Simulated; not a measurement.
# Sm2Al3CuGa4, revPBE: a self-consistent calculation at fixed positions

Program: an electronic-structure code (development build), plane waves with its own PAW datasets. The cell is a crystal's, with a point defect. It was generated, and needn't be a real material.

## Input

Lengths are in Å, energies in eV and positions fractional. Keys for the starting density, mixing and convergence are left out.

```yaml
crystal:
  lattice:
    - [6.375989, 3.650391, -0.00209]
    - [-2.145503, 3.685333, 0.02371]
    - [4.240108, 0.014416, 6.826792]
  atoms:
    - { symbol: Sm, position: [0.004156, 0.98199, 0.971943] }
    - { symbol: Sm, position: [0.506509, 0.491927, 0.977765] }
    - { symbol: Al, position: [0.336698, 0.328864, 0.644854] }
    - { symbol: Cu, position: [0.834549, 0.835026, 0.637109] }
    - { symbol: Al, position: [0.137865, 0.188514, 0.365729] }
    - { symbol: Al, position: [0.677672, 0.664928, 0.370789] }
    - { symbol: Ga, position: [0.053402, 0.594715, 0.25148] }
    - { symbol: Ga, position: [0.51662, 0.189406, 0.270633] }
    - { symbol: Ga, position: [0.478128, 0.827755, 0.713735] }
    - { symbol: Ga, position: [0.979665, 0.391113, 0.714774] }
kpoints:
  mp_grid: { grid: [3, 5, 3], shift: [0.5, 0.0, 0.0] }
magnetization:
  spin_polarized: false
scf:
  occupations: { method: fermi_dirac, width: 0.0126 }
  lower_state_search: "off"
hamiltonian:
  pseudopotentials: { kind: paw }
  xc: revpbe
basis:
  ecutwfc: 420
```

## Result

- Free energy: -39891.1840 eV per cell, -3989.1184 eV per atom (its zero depends on the PAW datasets)
- Energy extrapolated to zero smearing: -39891.1751 eV per cell
- Valence electrons: 112
- k-points at the start of the run: 23
- Spin: not polarised

Electrons near each atom are the smooth valence density's integral over a sphere (radii in Å: Sm 1.40, Al 1.40, Cu 1.40, Ga 1.40). The spheres may overlap, only waves up to 11 Å⁻¹ are summed, and the values aren't ionic charges.

| Atom | Electrons |
|---|---|
| Sm 1 | 13.67 |
| Sm 2 | 13.64 |
| Al 3 | 2.20 |
| Cu 4 | 18.50 |
| Al 5 | 2.20 |
| Al 6 | 2.13 |
| Ga 7 | 12.26 |
| Ga 8 | 12.16 |
| Ga 9 | 12.37 |
| Ga 10 | 12.30 |

Long-wave Fourier components of the smooth valence density, as its integral over the cell times exp(-iG·r), in electrons:

| h k l | d, Å | Re | Im |
|---|---|---|---|
| 0 0 1 | 6.839 | 4.33 | 16.0 |
| 1 0 0 | 6.474 | 7.80 | 11.2 |
| 1 0 1 | 6.471 | -16.7 | -2.38 |
| 0 1 0 | 4.084 | -0.57 | 12.3 |
| 0 1 -1 | 4.058 | 11.6 | -15.2 |
| 1 0 -1 | 3.875 | 8.07 | -14.8 |
| 1 0 2 | 3.873 | 11.0 | -8.04 |
| 1 -1 1 | 3.700 | -12.2 | 10.5 |
| 1 1 0 | 3.676 | -7.81 | 15.0 |
| 2 0 1 | 3.673 | -5.35 | -11.6 |
| 0 0 2 | 3.420 | -20.9 | -14.1 |
| 1 -1 0 | 3.268 | 8.27 | -0.05 |
| 1 1 1 | 3.251 | 46.8 | -8.66 |
| 1 -1 2 | 3.241 | 48.8 | -6.86 |

This state isn't known to be the ground state.
